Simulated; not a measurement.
# Mo2Si4, r2SCAN: a self-consistent calculation at fixed positions

Program: an electronic-structure code (development build), plane waves with its own PAW datasets. The cell is a known structure type with other elements put in, at an estimated volume. It was generated, and needn't be a real material.

## Input

Lengths are in Å, energies in eV and positions fractional. Keys for the starting density, mixing and convergence are left out.

```yaml
crystal:
  lattice:
    - [0.0, 3.075826, 0.0]
    - [4.225533, -1.537913, 0.0]
    - [-0.699583, 1.537913, -6.270333]
  atoms:
    - { symbol: Mo, position: [0.8452, 0.3922, 0.7018] }
    - { symbol: Mo, position: [0.1548, 0.6078, 0.2982] }
    - { symbol: Si, position: [0.1665, 0.2568, 0.9688] }
    - { symbol: Si, position: [0.8785, 0.7432, 0.0312] }
    - { symbol: Si, position: [0.5933, 0.8021, 0.6067] }
    - { symbol: Si, position: [0.3979, 0.1979, 0.3933] }
kpoints:
  mp_grid: { grid: [6, 4, 3], shift: [0.0, 0.5, 0.5] }
magnetization:
  spin_polarized: false
scf:
  occupations: { method: fermi_dirac }
  lower_state_search: "off"
hamiltonian:
  pseudopotentials: { kind: paw }
  xc: r2scan
basis:
  ecutwfc: 500
```

## Result

- Free energy: -12490.1381 eV per cell, -2081.6897 eV per atom (its zero depends on the PAW datasets)
- Energy extrapolated to zero smearing: -12490.0761 eV per cell
- Valence electrons: 44
- k-points at the start of the run: 36
- Spin: not polarised

Electrons near each atom are the smooth valence density's integral over a sphere (radii in Å: Mo 1.40, Si 1.40). The spheres may overlap, only waves up to 11 Å⁻¹ are summed, and the values aren't ionic charges.

| Atom | Electrons |
|---|---|
| Mo 1 | 13.41 |
| Mo 2 | 13.41 |
| Si 3 | 4.03 |
| Si 4 | 4.03 |
| Si 5 | 3.89 |
| Si 6 | 3.89 |

Long-wave Fourier components of the smooth valence density, as its integral over the cell times exp(-iG·r), in electrons:

| h k l | d, Å | Re | Im |
|---|---|---|---|
| 0 0 1 | 6.270 | -6.01 | 0.00 |
| 0 1 0 | 4.199 | -14.8 | 0.00 |
| 0 1 -1 | 3.683 | -6.55 | 0.00 |
| 0 1 1 | 3.323 | 12.4 | 0.00 |
| 0 0 2 | 3.135 | -10.6 | 0.00 |
| 1 0 0 | 2.838 | 7.89 | -0.21 |
| 1 -1 1 | 2.838 | 7.90 | -0.21 |
| 1 0 1 | 2.791 | -11.9 | -0.18 |
| 1 -1 0 | 2.791 | -11.9 | -0.19 |
| 0 1 -2 | 2.658 | 11.6 | 0.00 |
| 1 0 -1 | 2.420 | 8.69 | -0.01 |
| 1 -1 2 | 2.420 | 8.69 | -0.01 |
| 0 1 2 | 2.389 | 4.47 | 0.00 |
| 1 0 2 | 2.335 | 0.96 | -0.11 |

This state isn't known to be the ground state.
